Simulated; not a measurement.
# C2SN2O2PH5, PBE: a self-consistent calculation at fixed positions

Program: an electronic-structure code (development build), plane waves with its own PAW datasets. The system is an isolated atom, molecule or cluster in a periodic box.

## Input

Lengths are in Å, energies in eV and positions fractional. Keys for the starting density, mixing and convergence are left out.

```yaml
crystal:
  lattice:
    - [15.617036, 0.0, 0.0]
    - [0.0, 14.361934, 0.0]
    - [0.0, 0.0, 17.536325]
  atoms:
    - { symbol: C, position: [0.452472443, 0.519917376, 0.434191259] }
    - { symbol: S, position: [0.370310428, 0.499643209, 0.49054336] }
    - { symbol: C, position: [0.531333891, 0.46504615, 0.471270475] }
    - { symbol: "N", position: [0.420889738, 0.423258615, 0.556824333] }
    - { symbol: O, position: [0.497043386, 0.402672175, 0.523139881] }
    - { symbol: P, position: [0.42942697, 0.499170532, 0.631906673] }
    - { symbol: "N", position: [0.609835574, 0.469964099, 0.453167973] }
    - { symbol: O, position: [0.454966503, 0.499913879, 0.347490171] }
    - { symbol: H, position: [0.482962006, 0.597327825, 0.443516788] }
    - { symbol: H, position: [0.480496204, 0.438174332, 0.670218746] }
    - { symbol: H, position: [0.50398572, 0.547409025, 0.601097484] }
    - { symbol: H, position: [0.629689572, 0.519314239, 0.408366955] }
    - { symbol: H, position: [0.503008138, 0.529326338, 0.329781254] }
kpoints:
  mp_grid: { grid: [1, 1, 1], shift: [0.0, 0.0, 0.0] }
magnetization:
  spin_polarized: false
scf:
  occupations: { method: fermi_dirac }
  lower_state_search: "off"
hamiltonian:
  pseudopotentials: { kind: paw }
  xc: pbe
basis:
  ecutwfc: 420
```

## Result

- Free energy: -4135.4967 eV per cell, -318.1151 eV per atom (its zero depends on the PAW datasets)
- Energy extrapolated to zero smearing: -4135.4967 eV per cell
- Valence electrons: 46
- k-points at the start of the run: 1
- Spin: not polarised

Electrons near each atom are the smooth valence density's integral over a sphere (radii in Å: C 1.06, S 1.32, N 1.02, O 0.95, P 1.39, H 0.66). The spheres may overlap, only waves up to 11 Å⁻¹ are summed, and the values aren't ionic charges.

| Atom | Electrons |
|---|---|
| C 1 | 4.45 |
| S 2 | 5.99 |
| C 3 | 4.98 |
| N 4 | 5.44 |
| O 5 | 6.02 |
| P 6 | 5.45 |
| N 7 | 5.32 |
| O 8 | 5.88 |
| H 9 | 0.75 |
| H 10 | 0.80 |
| H 11 | 0.72 |
| H 12 | 0.80 |
| H 13 | 1.20 |

Long-wave Fourier components of the smooth valence density, as its integral over the cell times exp(-iG·r), in electrons:

| h k l | d, Å | Re | Im |
|---|---|---|---|
| 0 0 1 | 17.536 | -38.7 | -3.06 |
| 1 0 0 | 15.617 | -40.1 | -7.19 |
| 0 1 0 | 14.362 | -42.6 | -6.44 |
| 1 0 1 | 11.663 | 35.1 | 8.31 |
| 1 0 -1 | 11.663 | 31.9 | 2.76 |
| 0 1 1 | 11.111 | 37.2 | 9.53 |
| 0 1 -1 | 11.111 | 34.2 | 2.73 |
| 1 1 0 | 10.571 | 36.8 | 12.5 |
| 1 -1 0 | 10.571 | 37.4 | 0.82 |
| 1 1 1 | 9.053 | -33.5 | -14.4 |
| 1 1 -1 | 9.053 | -27.7 | -6.93 |
| 1 -1 1 | 9.053 | -31.0 | -1.95 |
| 1 -1 -1 | 9.053 | -31.0 | 2.91 |
| 0 0 2 | 8.768 | 22.5 | 4.11 |

This state isn't known to be the ground state.
